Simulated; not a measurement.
# Fe4Ge2O8, a composed functional: a self-consistent calculation at fixed positions

Program: an electronic-structure code (development build), plane waves with its own PAW datasets. The cell is a known structure type with other elements put in, at an estimated volume. It was generated, and needn't be a real material.

## Input

Lengths are in Å, energies in eV and positions fractional. Keys for the starting density, mixing and convergence are left out.

```yaml
crystal:
  lattice:
    - [0.0, 4.12988206, 4.12988206]
    - [4.12988206, 0.0, 4.12988206]
    - [4.12988206, 4.12988206, 0.0]
  atoms:
    - { symbol: Fe, position: [0.625, 0.625, 0.625] }
    - { symbol: Fe, position: [0.125, 0.625, 0.625] }
    - { symbol: Fe, position: [0.625, 0.625, 0.125] }
    - { symbol: Fe, position: [0.625, 0.125, 0.625] }
    - { symbol: Ge, position: [0.0, 0.0, 0.0] }
    - { symbol: Ge, position: [0.25, 0.25, 0.25] }
    - { symbol: O, position: [0.3678, 0.3678, 0.3678] }
    - { symbol: O, position: [0.3534, 0.8822, 0.8822] }
    - { symbol: O, position: [0.3678, 0.3678, 0.8966] }
    - { symbol: O, position: [0.8822, 0.3534, 0.8822] }
    - { symbol: O, position: [0.8966, 0.3678, 0.3678] }
    - { symbol: O, position: [0.8822, 0.8822, 0.8822] }
    - { symbol: O, position: [0.3678, 0.8966, 0.3678] }
    - { symbol: O, position: [0.8822, 0.8822, 0.3534] }
kpoints:
  mp_grid: { grid: [4, 4, 4], shift: [0.0, 0.0, 0.0] }
magnetization:
  spin_polarized: false
scf:
  occupations: { method: fermi_dirac }
  lower_state_search: "off"
hamiltonian:
  pseudopotentials: { kind: paw }
  xc: { exchange: rpw86, correlation: lda }
basis:
  ecutwfc: 420
```

## Result

- Free energy: -31499.6778 eV per cell, -2249.9770 eV per atom (its zero depends on the PAW datasets)
- Energy extrapolated to zero smearing: -31499.6019 eV per cell
- Valence electrons: 140
- k-points at the start of the run: 8
- Spin: not polarised

Electrons near each atom are the smooth valence density's integral over a sphere (radii in Å: Fe 1.40, Ge 1.40, O 0.95). The spheres may overlap, only waves up to 11 Å⁻¹ are summed, and the values aren't ionic charges.

| Atom | Electrons |
|---|---|
| Fe 1 | 15.62 |
| Fe 2 | 15.62 |
| Fe 3 | 15.62 |
| Fe 4 | 15.62 |
| Ge 5 | 15.87 |
| Ge 6 | 15.87 |
| O 7 | 5.85 |
| O 8 | 5.85 |
| O 9 | 5.85 |
| O 10 | 5.85 |
| O 11 | 5.85 |
| O 12 | 5.85 |
| O 13 | 5.85 |
| O 14 | 5.85 |

Long-wave Fourier components of the smooth valence density, as its integral over the cell times exp(-iG·r), in electrons:

| h k l | d, Å | Re | Im |
|---|---|---|---|
| 0 0 1 | 4.769 | -5.81 | 5.81 |
| 0 1 0 | 4.769 | -5.81 | 5.81 |
| 1 0 0 | 4.769 | -5.81 | 5.81 |
| 1 1 1 | 4.769 | -5.81 | -5.81 |
| 0 1 -1 | 2.920 | 19.0 | 0.00 |
| 1 0 -1 | 2.920 | 19.0 | 0.00 |
| 1 1 2 | 2.920 | 19.0 | 0.00 |
| 1 2 1 | 2.920 | 19.0 | 0.00 |
| 1 -1 0 | 2.920 | 19.0 | 0.00 |
| 2 1 1 | 2.920 | 19.0 | 0.00 |
| 0 1 2 | 2.490 | 23.5 | 23.5 |
| 0 2 1 | 2.490 | 23.5 | 23.5 |
| 1 0 2 | 2.490 | 23.5 | 23.5 |
| 1 1 -1 | 2.490 | 23.5 | -23.5 |

This state isn't known to be the ground state.
